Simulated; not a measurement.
# Re4B4Cu4, PBE: a self-consistent calculation at fixed positions

Program: an electronic-structure code (development build), plane waves with its own PAW datasets. The cell is a known structure type with other elements put in, then strained and with its atoms displaced. It was generated, and needn't be a real material.

## Input

Lengths are in Å, energies in eV and positions fractional. Keys for the starting density, mixing and convergence are left out.

```yaml
crystal:
  lattice:
    - [-0.031651, 4.550935, 3.172925]
    - [-0.161959, -4.408698, 2.981433]
    - [5.244806, 0.003255, -3.225948]
  atoms:
    - { symbol: Re, position: [0.649223, 0.611856, 0.277849] }
    - { symbol: Re, position: [0.352542, 0.383443, 0.732417] }
    - { symbol: Re, position: [0.123298, 0.587958, 0.214587] }
    - { symbol: Re, position: [0.369381, 0.900938, 0.78646] }
    - { symbol: B, position: [0.700219, 0.326458, 0.955426] }
    - { symbol: B, position: [0.338121, 0.721641, 0.02725] }
    - { symbol: B, position: [0.463476, 0.569924, 0.521061] }
    - { symbol: B, position: [0.066745, 0.949862, 0.473573] }
    - { symbol: Cu, position: [0.860796, 0.54998, 0.724729] }
    - { symbol: Cu, position: [0.790305, 0.129011, 0.263542] }
    - { symbol: Cu, position: [0.882666, 0.065269, 0.774746] }
    - { symbol: Cu, position: [0.287197, 0.127404, 0.222984] }
kpoints:
  mp_grid: { grid: [4, 4, 4], shift: [0.5, 0.5, 0.0] }
magnetization:
  spin_polarized: false
scf:
  occupations: { method: fermi_dirac }
  lower_state_search: "off"
hamiltonian:
  pseudopotentials: { kind: paw }
  xc: pbe
basis:
  ecutwfc: 420
```

## Result

- Free energy: -70592.6632 eV per cell, -5882.7219 eV per atom (its zero depends on the PAW datasets)
- Energy extrapolated to zero smearing: -70592.5172 eV per cell
- Valence electrons: 148
- k-points at the start of the run: 32
- Spin: not polarised

Electrons near each atom are the smooth valence density's integral over a sphere (radii in Å: Re 1.40, B 1.15, Cu 1.40). The spheres may overlap, only waves up to 11 Å⁻¹ are summed, and the values aren't ionic charges.

| Atom | Electrons |
|---|---|
| Re 1 | 14.11 |
| Re 2 | 14.33 |
| Re 3 | 14.15 |
| Re 4 | 14.19 |
| B 5 | 3.63 |
| B 6 | 3.55 |
| B 7 | 3.46 |
| B 8 | 3.49 |
| Cu 9 | 18.75 |
| Cu 10 | 18.69 |
| Cu 11 | 18.74 |
| Cu 12 | 18.85 |

Long-wave Fourier components of the smooth valence density, as its integral over the cell times exp(-iG·r), in electrons:

| h k l | d, Å | Re | Im |
|---|---|---|---|
| 0 0 1 | 5.139 | 3.29 | 0.15 |
| 1 0 -1 | 4.686 | 5.69 | -13.3 |
| 0 1 -1 | 4.588 | 14.2 | 3.94 |
| 1 0 0 | 4.561 | 8.28 | 6.65 |
| 1 -1 0 | 4.475 | 0.92 | -0.58 |
| 0 1 0 | 4.354 | 3.95 | -11.5 |
| 1 -1 1 | 3.428 | -7.23 | 1.95 |
| 1 -1 -1 | 3.324 | -7.96 | 0.85 |
| 1 1 -1 | 3.071 | -1.97 | -1.82 |
| 0 1 -2 | 2.911 | -7.01 | 2.63 |
| 1 0 -2 | 2.902 | -0.59 | -7.96 |
| 1 0 1 | 2.813 | -8.42 | 2.36 |
| 0 1 1 | 2.735 | -3.27 | -9.46 |
| 1 1 -2 | 2.710 | 2.66 | -12.7 |

This state isn't known to be the ground state.
